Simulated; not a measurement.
# LaRu2Si2, PBE: a self-consistent calculation at fixed positions

Program: an electronic-structure code (development build), plane waves with its own PAW datasets. The cell is strained, with displaced atoms. It was generated, and needn't be a real material.

## Input

Lengths are in Å, energies in eV and positions fractional. Keys for the starting density, mixing and convergence are left out.

```yaml
crystal:
  lattice:
    - [0.04125, 4.174224, -0.045607]
    - [4.273645, 0.04125, -0.029805]
    - [2.19259, 2.161512, -5.00518]
  atoms:
    - { symbol: La, position: [0.995507, 0.993043, 0.004873] }
    - { symbol: Ru, position: [0.741706, 0.245342, 0.495416] }
    - { symbol: Ru, position: [0.243892, 0.760077, 0.501325] }
    - { symbol: Si, position: [0.35298, 0.391482, 0.254165] }
    - { symbol: Si, position: [0.627717, 0.635194, 0.746203] }
kpoints:
  mp_grid: { grid: [5, 5, 4], shift: [0.5, 0.5, 0.0] }
magnetization:
  spin_polarized: false
scf:
  occupations: { method: gaussian, width: 0.0186 }
  lower_state_search: "off"
hamiltonian:
  pseudopotentials: { kind: paw }
  xc: pbe
basis:
  ecutwfc: 420
```

## Result

- Free energy: -19283.1685 eV per cell, -3856.6337 eV per atom (its zero depends on the PAW datasets)
- Energy extrapolated to zero smearing: -19283.1682 eV per cell
- Valence electrons: 51
- k-points at the start of the run: 51
- Spin: not polarised

Electrons near each atom are the smooth valence density's integral over a sphere (radii in Å: La 1.40, Ru 1.40, Si 1.40). The spheres may overlap, only waves up to 11 Å⁻¹ are summed, and the values aren't ionic charges.

| Atom | Electrons |
|---|---|
| La 1 | 8.25 |
| Ru 2 | 15.35 |
| Ru 3 | 15.34 |
| Si 4 | 3.83 |
| Si 5 | 3.80 |

Long-wave Fourier components of the smooth valence density, as its integral over the cell times exp(-iG·r), in electrons:

| h k l | d, Å | Re | Im |
|---|---|---|---|
| 0 0 1 | 4.966 | -19.3 | -0.50 |
| 0 1 1 | 3.945 | 1.75 | 0.32 |
| 0 1 0 | 3.906 | 4.18 | 0.47 |
| 1 0 1 | 3.877 | 3.58 | -0.15 |
| 1 0 0 | 3.818 | 3.16 | 0.01 |
| 1 1 1 | 3.015 | -13.2 | -0.65 |
| 1 -1 0 | 2.957 | -13.1 | -0.93 |
| 0 1 2 | 2.635 | 5.60 | -0.14 |
| 1 0 2 | 2.621 | 3.28 | -0.09 |
| 1 1 2 | 2.606 | 19.7 | 0.85 |
| 0 1 -1 | 2.600 | 3.49 | 0.15 |
| 1 0 -1 | 2.567 | 3.69 | 0.22 |
| 1 1 0 | 2.549 | 19.0 | 0.67 |
| 1 -1 1 | 2.547 | 19.1 | 1.05 |

This state isn't known to be the ground state.
